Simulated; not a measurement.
# Pb3Lu, r2SCAN: a self-consistent calculation at fixed positions

Program: an electronic-structure code (development build), plane waves with its own PAW datasets. The cell is strained, with displaced atoms. It was generated, and needn't be a real material.

## Input

Lengths are in Å, energies in eV and positions fractional. Keys for the starting density, mixing and convergence are left out.

```yaml
crystal:
  lattice:
    - [4.861531, 0.124045, 0.056302]
    - [0.124045, 4.567786, -0.073026]
    - [0.056302, -0.073026, 4.823221]
  atoms:
    - { symbol: Pb, position: [0.077695, 0.580403, 0.503835] }
    - { symbol: Pb, position: [0.492417, 0.988573, 0.499104] }
    - { symbol: Pb, position: [0.485381, 0.505962, 0.058436] }
    - { symbol: Lu, position: [0.954604, 0.029612, 0.019981] }
kpoints:
  mp_grid: { grid: [4, 4, 4], shift: [0.5, 0.5, 0.0] }
magnetization:
  spin_polarized: false
scf:
  occupations: { method: fermi_dirac, width: 0.0126 }
  lower_state_search: "off"
hamiltonian:
  pseudopotentials: { kind: paw }
  xc: r2scan
basis:
  ecutwfc: 500
```

## Result

- Free energy: -50506.2416 eV per cell, -12626.5604 eV per atom (its zero depends on the PAW datasets)
- Energy extrapolated to zero smearing: -50506.2409 eV per cell
- Valence electrons: 67
- k-points at the start of the run: 32
- Spin: not polarised

Electrons near each atom are the smooth valence density's integral over a sphere (radii in Å: Pb 1.40, Lu 1.40). The spheres may overlap, only waves up to 11 Å⁻¹ are summed, and the values aren't ionic charges.

| Atom | Electrons |
|---|---|
| Pb 1 | 12.21 |
| Pb 2 | 12.19 |
| Pb 3 | 12.18 |
| Lu 4 | 22.77 |

Long-wave Fourier components of the smooth valence density, as its integral over the cell times exp(-iG·r), in electrons:

| h k l | d, Å | Re | Im |
|---|---|---|---|
| 1 0 0 | 4.855 | 8.25 | -0.56 |
| 0 0 1 | 4.820 | 9.43 | -6.26 |
| 0 1 0 | 4.561 | 11.2 | 2.35 |
| 1 0 1 | 3.463 | 11.0 | 9.93 |
| 1 1 0 | 3.416 | 13.6 | 8.45 |
| 1 0 -1 | 3.380 | 9.96 | 7.69 |
| 0 1 -1 | 3.368 | 9.27 | -8.21 |
| 0 1 1 | 3.261 | 8.40 | -7.02 |
| 1 -1 0 | 3.240 | 7.63 | 9.17 |
| 1 1 -1 | 2.796 | 33.1 | 1.61 |
| 1 1 1 | 2.779 | 33.4 | -7.53 |
| 1 -1 1 | 2.739 | 35.3 | 3.71 |
| 1 -1 -1 | 2.641 | 31.6 | 12.0 |
| 2 0 0 | 2.428 | 27.2 | 4.78 |

This state isn't known to be the ground state.
